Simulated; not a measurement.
# Nb3Pt4Si4, a composed functional: a self-consistent calculation at fixed positions

Program: an electronic-structure code (development build), plane waves with its own PAW datasets. The cell is a crystal's, with a point defect. It was generated, and needn't be a real material.

## Input

Lengths are in Å, energies in eV and positions fractional. Keys for the starting density, mixing and convergence are left out.

```yaml
crystal:
  lattice:
    - [6.361092, 0.051932, -0.04766]
    - [0.03092, 3.791705, -0.023731]
    - [-0.054686, -0.045733, 7.402106]
  atoms:
    - { symbol: Nb, position: [0.028874, 0.236782, 0.162522] }
    - { symbol: Nb, position: [0.542697, 0.231589, 0.312923] }
    - { symbol: Nb, position: [0.977617, 0.745599, 0.827236] }
    - { symbol: Pt, position: [0.159845, 0.223888, 0.552407] }
    - { symbol: Pt, position: [0.332574, 0.757525, 0.046127] }
    - { symbol: Pt, position: [0.665319, 0.261798, 0.931888] }
    - { symbol: Pt, position: [0.845061, 0.796145, 0.444298] }
    - { symbol: Si, position: [0.781343, 0.255288, 0.629089] }
    - { symbol: Si, position: [0.747985, 0.740138, 0.120671] }
    - { symbol: Si, position: [0.249771, 0.247842, 0.87146] }
    - { symbol: Si, position: [0.237822, 0.75405, 0.353119] }
kpoints:
  mp_grid: { grid: [3, 5, 3], shift: [0.5, 0.0, 0.5] }
magnetization:
  spin_polarized: false
scf:
  occupations: { method: gaussian, width: 0.0304 }
  lower_state_search: "off"
hamiltonian:
  pseudopotentials: { kind: paw }
  xc: { exchange: pbe, correlation: pbe }
basis:
  ecutwfc: 420
```

## Result

- Free energy: -66298.3847 eV per cell, -6027.1259 eV per atom (its zero depends on the PAW datasets)
- Energy extrapolated to zero smearing: -66298.3827 eV per cell
- Valence electrons: 127
- k-points at the start of the run: 23
- Spin: not polarised

Electrons near each atom are the smooth valence density's integral over a sphere (radii in Å: Nb 1.40, Pt 1.40, Si 1.40). The spheres may overlap, only waves up to 11 Å⁻¹ are summed, and the values aren't ionic charges.

| Atom | Electrons |
|---|---|
| Nb 1 | 11.49 |
| Nb 2 | 11.30 |
| Nb 3 | 11.46 |
| Pt 4 | 17.26 |
| Pt 5 | 17.40 |
| Pt 6 | 17.30 |
| Pt 7 | 17.37 |
| Si 8 | 4.05 |
| Si 9 | 4.11 |
| Si 10 | 4.07 |
| Si 11 | 3.96 |

Long-wave Fourier components of the smooth valence density, as its integral over the cell times exp(-iG·r), in electrons:

| h k l | d, Å | Re | Im |
|---|---|---|---|
| 0 0 1 | 7.401 | 7.05 | -8.51 |
| 1 0 0 | 6.360 | 13.4 | 2.03 |
| 1 0 -1 | 4.859 | -14.7 | -9.78 |
| 1 0 1 | 4.789 | -17.1 | 6.22 |
| 0 1 0 | 3.791 | 6.85 | -8.65 |
| 0 0 2 | 3.700 | 24.1 | 8.21 |
| 0 1 -1 | 3.391 | -5.62 | 6.28 |
| 0 1 1 | 3.357 | -5.41 | 0.95 |
| 1 1 0 | 3.280 | 3.42 | 6.88 |
| 1 -1 0 | 3.233 | 1.88 | -7.13 |
| 1 0 -2 | 3.219 | 22.4 | 3.21 |
| 2 0 0 | 3.180 | -5.55 | -3.85 |
| 1 0 2 | 3.178 | -24.3 | -9.51 |
| 1 1 -1 | 3.019 | 31.3 | -4.79 |

This state isn't known to be the ground state.
